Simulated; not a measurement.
# Nd2O8Gd2, a composed functional: a self-consistent calculation at fixed positions

Program: an electronic-structure code (development build), plane waves with its own PAW datasets. The cell is a known structure type with other elements put in, at an estimated volume. It was generated, and needn't be a real material.

## Input

Lengths are in Å, energies in eV and positions fractional. Keys for the starting density, mixing and convergence are left out.

```yaml
crystal:
  lattice:
    - [5.646939, 0.0, 0.0]
    - [0.0, 5.805087, 0.0]
    - [-0.634764, 0.0, 5.411625]
  atoms:
    - { symbol: Nd, position: [0.25, 0.3086, 0.0] }
    - { symbol: Nd, position: [0.75, 0.6914, 0.0] }
    - { symbol: O, position: [0.4943, 0.4363, 0.2708] }
    - { symbol: O, position: [0.0057, 0.4363, 0.7292] }
    - { symbol: O, position: [0.5057, 0.5637, 0.7292] }
    - { symbol: O, position: [0.9943, 0.5637, 0.2708] }
    - { symbol: O, position: [0.1031, 0.0862, 0.2539] }
    - { symbol: O, position: [0.3969, 0.0862, 0.7461] }
    - { symbol: O, position: [0.8969, 0.9138, 0.7461] }
    - { symbol: O, position: [0.6031, 0.9138, 0.2539] }
    - { symbol: Gd, position: [0.25, 0.7651, 0.5] }
    - { symbol: Gd, position: [0.75, 0.2349, 0.5] }
kpoints:
  mp_grid: { grid: [3, 3, 4], shift: [0.5, 0.5, 0.0] }
magnetization:
  spin_polarized: false
scf:
  occupations: { method: cold, width: 0.0188 }
  lower_state_search: "off"
hamiltonian:
  pseudopotentials: { kind: paw }
  xc: { exchange: pbe, correlation: lyp }
basis:
  ecutwfc: 420
```

## Result

- Free energy: -37839.3096 eV per cell, -3153.2758 eV per atom (its zero depends on the PAW datasets)
- Energy extrapolated to zero smearing: -37839.3108 eV per cell
- Valence electrons: 112
- k-points at the start of the run: 14
- Spin: not polarised

Electrons near each atom are the smooth valence density's integral over a sphere (radii in Å: Nd 1.40, O 0.95, Gd 1.40). The spheres may overlap, only waves up to 11 Å⁻¹ are summed, and the values aren't ionic charges.

| Atom | Electrons |
|---|---|
| Nd 1 | 12.01 |
| Nd 2 | 12.01 |
| O 3 | 5.71 |
| O 4 | 5.71 |
| O 5 | 5.71 |
| O 6 | 5.71 |
| O 7 | 5.57 |
| O 8 | 5.57 |
| O 9 | 5.57 |
| O 10 | 5.57 |
| Gd 11 | 15.87 |
| Gd 12 | 15.87 |

Long-wave Fourier components of the smooth valence density, as its integral over the cell times exp(-iG·r), in electrons:

| h k l | d, Å | Re | Im |
|---|---|---|---|
| 0 1 0 | 5.805 | -6.31 | 0.00 |
| 0 0 1 | 5.412 | -11.7 | 0.00 |
| 1 1 0 | 4.034 | 2.24 | 0.00 |
| 1 -1 0 | 4.034 | -2.24 | 0.00 |
| 0 1 1 | 3.958 | -6.50 | 0.00 |
| 0 1 -1 | 3.958 | -6.50 | 0.00 |
| 1 1 -1 | 3.372 | -36.1 | 0.00 |
| 1 -1 -1 | 3.372 | 36.1 | 0.00 |
| 1 1 1 | 3.111 | -34.5 | 0.00 |
| 1 -1 1 | 3.111 | 34.5 | 0.00 |
| 0 2 0 | 2.902 | -8.61 | 0.00 |
| 2 0 0 | 2.804 | -9.72 | 0.00 |
| 0 0 2 | 2.706 | -2.62 | 0.00 |
| 2 0 -1 | 2.618 | 20.3 | 0.00 |

This state isn't known to be the ground state.
